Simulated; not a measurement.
# Rh2Ti2, PBE: a self-consistent calculation at fixed positions

Program: an electronic-structure code (development build), plane waves with its own PAW datasets. The cell is strained, with displaced atoms. It was generated, and needn't be a real material.

## Input

Lengths are in Å, energies in eV and positions fractional. Keys for the starting density, mixing and convergence are left out.

```yaml
crystal:
  lattice:
    - [3.189216, -0.03879, -3.453773]
    - [0.060385, 2.986819, 0.088458]
    - [3.107978, 0.15956, 3.381313]
  atoms:
    - { symbol: Rh, position: [0.988275, 0.964263, 0.059868] }
    - { symbol: Rh, position: [0.519984, 0.005051, 0.503657] }
    - { symbol: Ti, position: [0.030108, 0.478007, 0.502832] }
    - { symbol: Ti, position: [0.530442, 0.428712, 0.010007] }
kpoints:
  mp_grid: { grid: [4, 6, 4], shift: [0.5, 0.5, 0.5] }
magnetization:
  spin_polarized: false
scf:
  occupations: { method: fermi_dirac }
  lower_state_search: "off"
hamiltonian:
  pseudopotentials: { kind: paw }
  xc: pbe
basis:
  ecutwfc: 420
```

## Result

- Free energy: -17807.7501 eV per cell, -4451.9375 eV per atom (its zero depends on the PAW datasets)
- Energy extrapolated to zero smearing: -17807.6708 eV per cell
- Valence electrons: 58
- k-points at the start of the run: 48
- Spin: not polarised

Electrons near each atom are the smooth valence density's integral over a sphere (radii in Å: Rh 1.40, Ti 1.40). The spheres may overlap, only waves up to 11 Å⁻¹ are summed, and the values aren't ionic charges.

| Atom | Electrons |
|---|---|
| Rh 1 | 16.37 |
| Rh 2 | 16.31 |
| Ti 3 | 10.99 |
| Ti 4 | 10.97 |

Long-wave Fourier components of the smooth valence density, as its integral over the cell times exp(-iG·r), in electrons:

| h k l | d, Å | Re | Im |
|---|---|---|---|
| 1 0 0 | 4.685 | 0.07 | 2.80 |
| 0 0 1 | 4.569 | -0.99 | -5.20 |
| 1 0 -1 | 3.412 | 6.58 | 6.38 |
| 1 0 1 | 3.146 | 6.99 | -1.52 |
| 0 1 0 | 2.981 | 7.40 | -2.11 |
| 0 1 1 | 2.580 | 0.34 | -2.49 |
| 1 -1 0 | 2.527 | -0.97 | -2.28 |
| 1 1 0 | 2.503 | -0.48 | 5.94 |
| 0 1 -1 | 2.421 | -0.81 | 2.95 |
| 2 0 0 | 2.342 | 26.8 | -5.11 |
| 1 -1 -1 | 2.314 | 26.2 | -3.57 |
| 0 0 2 | 2.284 | 25.0 | -6.73 |
| 1 1 1 | 2.209 | 25.9 | -1.30 |
| 1 1 -1 | 2.182 | 23.6 | 5.19 |

This state isn't known to be the ground state.
